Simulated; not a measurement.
# CaF6Ti, PBE0: a self-consistent calculation at fixed positions

Program: an electronic-structure code (development build), plane waves with its own PAW datasets. The cell is strained, with displaced atoms. It was generated, and needn't be a real material.

## Input

Lengths are in Å, energies in eV and positions fractional. Keys for the starting density, mixing and convergence are left out.

```yaml
crystal:
  lattice:
    - [2.845042, 1.712397, 4.628254]
    - [-2.863078, 1.664631, 4.656187]
    - [-2.895427, -4.992182, -0.020418]
  atoms:
    - { symbol: Ca, position: [0.999018, 0.495989, 0.508661] }
    - { symbol: F, position: [0.482752, 0.729996, 0.223312] }
    - { symbol: F, position: [0.976989, 0.198244, 0.692781] }
    - { symbol: F, position: [0.939579, 0.257527, 0.244625] }
    - { symbol: F, position: [0.540878, 0.287837, 0.783262] }
    - { symbol: F, position: [0.086297, 0.733742, 0.787231] }
    - { symbol: F, position: [0.026715, 0.759496, 0.284681] }
    - { symbol: Ti, position: [0.017095, 0.019256, 0.988824] }
kpoints:
  mp_grid: { grid: [3, 2, 2], shift: [0, 0, 0] }
magnetization:
  spin_polarized: false
scf:
  occupations: { method: fermi_dirac }
hamiltonian:
  pseudopotentials: { kind: paw }
  xc: pbe0
basis:
  ecutwfc: 420
```

## Result

The hybrid ran on the mesh above. Its free energy and density were then corrected to a 5×4×4 mesh, by adding the change that a PBE run showed between the two meshes.

- Free energy: -9176.8309 eV per cell, -1147.1039 eV per atom (its zero depends on the PAW datasets)
- Valence electrons: 64
- k-points at the start of the run: 8
- Spin: not polarised

Electrons near each atom are the smooth valence density's integral over a sphere (radii in Å: Ca 1.40, F 0.96, Ti 1.40). The spheres may overlap, only waves up to 11 Å⁻¹ are summed, and the values aren't ionic charges.

| Atom | Electrons |
|---|---|
| Ca 1 | 9.01 |
| F 2 | 6.79 |
| F 3 | 6.78 |
| F 4 | 6.75 |
| F 5 | 6.76 |
| F 6 | 6.75 |
| F 7 | 6.73 |
| Ti 8 | 11.38 |

Long-wave Fourier components of the smooth valence density, as its integral over the cell times exp(-iG·r), in electrons:

| h k l | d, Å | Re | Im |
|---|---|---|---|
| 1 0 -1 | 4.690 | -4.59 | -1.80 |
| 0 0 1 | 4.657 | 1.95 | 0.44 |
| 0 1 0 | 4.655 | 0.59 | -0.70 |
| 1 1 0 | 4.630 | 15.2 | -2.42 |
| 1 1 -1 | 4.067 | 26.7 | -3.27 |
| 0 1 1 | 4.053 | 25.2 | 1.64 |
| 1 0 0 | 3.982 | 26.2 | -0.97 |
| 1 0 -2 | 2.885 | 2.16 | -1.16 |
| 1 2 0 | 2.857 | 1.62 | -5.77 |
| 1 -1 -1 | 2.854 | 1.51 | -2.30 |
| 2 1 -1 | 2.847 | -0.60 | -1.00 |
| 0 1 -1 | 2.844 | 0.96 | 0.20 |
| 1 1 1 | 2.828 | 2.29 | 3.27 |
| 2 1 -2 | 2.457 | -2.38 | -4.09 |

This state isn't known to be the ground state.
